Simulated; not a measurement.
# Zr2Al4C5, r2SCAN: a self-consistent calculation at fixed positions

Program: an electronic-structure code (development build), plane waves with its own PAW datasets. The cell is a slab in vacuum. It was generated, and needn't be a real material.

## Input

Lengths are in Å, energies in eV and positions fractional. Keys for the starting density, mixing and convergence are left out.

```yaml
crystal:
  lattice:
    - [3.248275, 0.0, 0.0]
    - [1.630487, 13.365672, 0.0]
    - [0.0, 0.0, 19.70484496]
  atoms:
    - { symbol: Zr, position: [0.116413, 0.881536, 0.50475595] }
    - { symbol: Al, position: [0.814953, 0.527818, 0.43938907] }
    - { symbol: Al, position: [0.516907, 0.052944, 0.46792404] }
    - { symbol: C, position: [0.557875, 0.994749, 0.55578812] }
    - { symbol: C, position: [0.641866, 0.797914, 0.45349402] }
    - { symbol: Al, position: [0.446578, 0.197628, 0.56863401] }
    - { symbol: Zr, position: [0.695681, 0.684306, 0.54180908] }
    - { symbol: C, position: [0.288116, 0.583694, 0.48917357] }
    - { symbol: C, position: [0.441265, 0.195906, 0.47299937] }
    - { symbol: Al, position: [0.381052, 0.342384, 0.48021652] }
    - { symbol: C, position: [0.883666, 0.3778, 0.43136599] }
kpoints:
  mp_grid: { grid: [6, 2, 1], shift: [0.5, 0.0, 0.0] }
magnetization:
  spin_polarized: false
scf:
  occupations: { method: fermi_dirac }
  lower_state_search: "off"
hamiltonian:
  pseudopotentials: { kind: paw }
  xc: r2scan
efield:
  axis: 3
  dipole_correction: true
  amplitude: 0.227
basis:
  ecutwfc: 500
```

## Result

- Free energy: -11794.7669 eV per cell, -1072.2515 eV per atom (its zero depends on the PAW datasets)
- Energy extrapolated to zero smearing: -11794.6445 eV per cell
- Valence electrons: 56
- k-points at the start of the run: 6
- Spin: not polarised

Electrons near each atom are the smooth valence density's integral over a sphere (radii in Å: Zr 1.40, Al 1.40, C 1.06). The spheres may overlap, only waves up to 11 Å⁻¹ are summed, and the values aren't ionic charges.

| Atom | Electrons |
|---|---|
| Zr 1 | 10.18 |
| Al 2 | 2.42 |
| Al 3 | 2.57 |
| C 4 | 3.47 |
| C 5 | 3.54 |
| Al 6 | 2.11 |
| Zr 7 | 10.02 |
| C 8 | 3.70 |
| C 9 | 3.73 |
| Al 10 | 2.77 |
| C 11 | 3.68 |

Long-wave Fourier components of the smooth valence density, as its integral over the cell times exp(-iG·r), in electrons:

| h k l | d, Å | Re | Im |
|---|---|---|---|
| 0 0 1 | 19.705 | -53.0 | 0.09 |
| 0 1 0 | 13.366 | 3.37 | 12.3 |
| 0 1 1 | 11.061 | -6.16 | -9.85 |
| 0 1 -1 | 11.061 | -0.73 | -14.5 |
| 0 0 2 | 9.852 | 45.0 | -0.17 |
| 0 1 2 | 7.931 | 8.73 | 7.85 |
| 0 1 -2 | 7.931 | -1.49 | 15.8 |
| 0 2 0 | 6.683 | -5.23 | 2.13 |
| 0 0 3 | 6.568 | -34.2 | 0.31 |
| 0 2 1 | 6.329 | 8.27 | -2.64 |
| 0 2 -1 | 6.329 | 1.74 | -1.41 |
| 0 1 3 | 5.895 | -10.7 | -6.49 |
| 0 1 -3 | 5.895 | 3.09 | -15.4 |
| 0 2 2 | 5.531 | -10.1 | 2.65 |

This state isn't known to be the ground state.
